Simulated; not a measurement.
# Ca4C6Li2H2, r2SCAN: a self-consistent calculation at fixed positions

Program: an electronic-structure code (development build), plane waves with its own PAW datasets. The cell matches entry 4103659 of the Crystallography Open Database, at 0.985 times its volume per atom.

## Input

Lengths are in Å, energies in eV and positions fractional. Keys for the starting density, mixing and convergence are left out.

```yaml
crystal:
  lattice:
    - [6.789225, 0.0, 0.0]
    - [0.0, 6.789225, 0.0]
    - [0.0, 0.0, 3.7329]
  atoms:
    - { symbol: Ca, position: [0.18142, 0.68142, 0.5] }
    - { symbol: Ca, position: [0.31858, 0.18142, 0.5] }
    - { symbol: Ca, position: [0.81858, 0.31858, 0.5] }
    - { symbol: Ca, position: [0.68142, 0.81858, 0.5] }
    - { symbol: C, position: [0.63735, 0.13735, 0.0] }
    - { symbol: C, position: [0.86265, 0.63735, 0.0] }
    - { symbol: C, position: [0.36265, 0.86265, 0.0] }
    - { symbol: C, position: [0.13735, 0.36265, 0.0] }
    - { symbol: C, position: [0.0, 0.5, 0.0] }
    - { symbol: C, position: [0.5, 0.0, 0.0] }
    - { symbol: Li, position: [0.0, 0.0, 0.0] }
    - { symbol: Li, position: [0.5, 0.5, 0.0] }
    - { symbol: H, position: [0.0, 0.0, 0.5] }
    - { symbol: H, position: [0.5, 0.5, 0.5] }
kpoints:
  mp_grid: { grid: [3, 3, 5], shift: [0.0, 0.0, 0.5] }
magnetization:
  spin_polarized: false
scf:
  occupations: { method: fermi_dirac }
  lower_state_search: "off"
hamiltonian:
  pseudopotentials: { kind: paw }
  xc: r2scan
basis:
  ecutwfc: 500
```

## Result

- Free energy: -9244.1523 eV per cell, -660.2966 eV per atom (its zero depends on the PAW datasets)
- Energy extrapolated to zero smearing: -9244.1523 eV per cell
- Valence electrons: 72
- k-points at the start of the run: 9
- Spin: not polarised

Electrons near each atom are the smooth valence density's integral over a sphere (radii in Å: Ca 1.40, C 1.06, Li 1.40, H 0.66). The spheres may overlap, only waves up to 11 Å⁻¹ are summed, and the values aren't ionic charges.

| Atom | Electrons |
|---|---|
| Ca 1 | 8.55 |
| Ca 2 | 8.55 |
| Ca 3 | 8.55 |
| Ca 4 | 8.55 |
| C 5 | 4.19 |
| C 6 | 4.19 |
| C 7 | 4.19 |
| C 8 | 4.19 |
| C 9 | 4.77 |
| C 10 | 4.77 |
| Li 11 | 2.82 |
| Li 12 | 2.82 |
| H 13 | 0.68 |
| H 14 | 0.68 |

Long-wave Fourier components of the smooth valence density, as its integral over the cell times exp(-iG·r), in electrons:

| h k l | d, Å | Re | Im |
|---|---|---|---|
| 1 1 0 | 4.801 | -10.8 | 0.00 |
| 1 -1 0 | 4.801 | -10.8 | 0.00 |
| 0 0 1 | 3.733 | -6.42 | 0.00 |
| 0 2 0 | 3.395 | -7.31 | 0.00 |
| 2 0 0 | 3.395 | -7.31 | 0.00 |
| 1 2 0 | 3.036 | -8.10 | 0.00 |
| 1 -2 0 | 3.036 | 8.10 | 0.00 |
| 2 1 0 | 3.036 | 8.10 | 0.00 |
| 2 -1 0 | 3.036 | -8.10 | 0.00 |
| 1 1 1 | 2.947 | -2.50 | 0.00 |
| 1 1 -1 | 2.947 | -2.50 | 0.00 |
| 1 -1 1 | 2.947 | -2.50 | 0.00 |
| 1 -1 -1 | 2.947 | -2.50 | 0.00 |
| 0 2 1 | 2.511 | 16.8 | 0.00 |

This state isn't known to be the ground state.
